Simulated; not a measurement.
# Ni3Be, LDA: a self-consistent calculation at fixed positions

Program: an electronic-structure code (development build), plane waves with its own PAW datasets. The cell is a known structure type with other elements put in, at an estimated volume, with no exact symmetry. It was generated, and needn't be a real material.

## Input

Lengths are in Å, energies in eV and positions fractional. Keys for the starting density, mixing and convergence are left out.

```yaml
crystal:
  lattice:
    - [3.333269, -0.099734, 0.131151]
    - [-0.099734, 3.507704, -0.041386]
    - [0.131151, -0.041386, 3.488393]
  atoms:
    - { symbol: Ni, position: [0.007605, 0.470812, 0.463768], spin: 1.41, spin_axis: [-0.83606, 0.31234, -0.45104] }
    - { symbol: Ni, position: [0.541117, 0.028489, 0.543899], spin: 1.41, spin_axis: [-0.51943, -0.71529, 0.46749] }
    - { symbol: Ni, position: [0.480992, 0.488963, 0.009495], spin: 1.41, spin_axis: [0.83606, -0.31234, 0.45104] }
    - { symbol: Be, position: [0.005957, 0.971504, 0.97416] }
kpoints:
  mp_grid: { grid: [5, 5, 5], shift: [0.0, 0.0, 0.5] }
magnetization:
  noncollinear: true
  spin_orbit: false
scf:
  occupations: { method: fermi_dirac }
hamiltonian:
  pseudopotentials: { kind: paw }
  xc: lda
basis:
  ecutwfc: 420
```

## Result

The moments were held by a constraint that the input above leaves out: spin_locking {"lock_directions": true}.

- Free energy: -17408.3514 eV per cell, -4352.0879 eV per atom (its zero depends on the PAW datasets)
- Energy extrapolated to zero smearing: -17408.2623 eV per cell
- Valence electrons: 56
- k-points at the start of the run: 63
- Spin: spinor wavefunctions, with every site's spin moment under 0.01 μB

Electrons near each atom are the smooth valence density's integral over a sphere (radii in Å: Ni 1.38, Be 1.31). The spheres may overlap, only waves up to 11 Å⁻¹ are summed, and the values aren't ionic charges.

| Atom | Electrons |
|---|---|
| Ni 1 | 18.18 |
| Ni 2 | 18.13 |
| Ni 3 | 18.12 |
| Be 4 | 2.17 |

Long-wave Fourier components of the smooth valence density, as its integral over the cell times exp(-iG·r), in electrons:

| h k l | d, Å | Re | Im |
|---|---|---|---|
| 0 1 0 | 3.503 | -13.7 | -6.12 |
| 0 0 1 | 3.480 | -12.8 | -0.04 |
| 1 0 0 | 3.322 | -13.0 | 1.24 |
| 1 0 1 | 2.499 | -13.5 | -9.17 |
| 0 1 -1 | 2.494 | -11.8 | -3.32 |
| 1 -1 0 | 2.482 | -11.6 | 4.33 |
| 0 1 1 | 2.444 | -11.6 | 10.2 |
| 1 1 0 | 2.345 | -10.6 | 5.65 |
| 1 0 -1 | 2.317 | -10.9 | 1.25 |
| 1 -1 1 | 2.092 | 31.9 | -3.90 |
| 1 1 1 | 1.981 | 27.8 | -1.74 |
| 1 -1 -1 | 1.956 | 29.4 | -1.43 |
| 1 1 -1 | 1.909 | 29.6 | -0.07 |
| 0 2 0 | 1.751 | 26.4 | 1.34 |
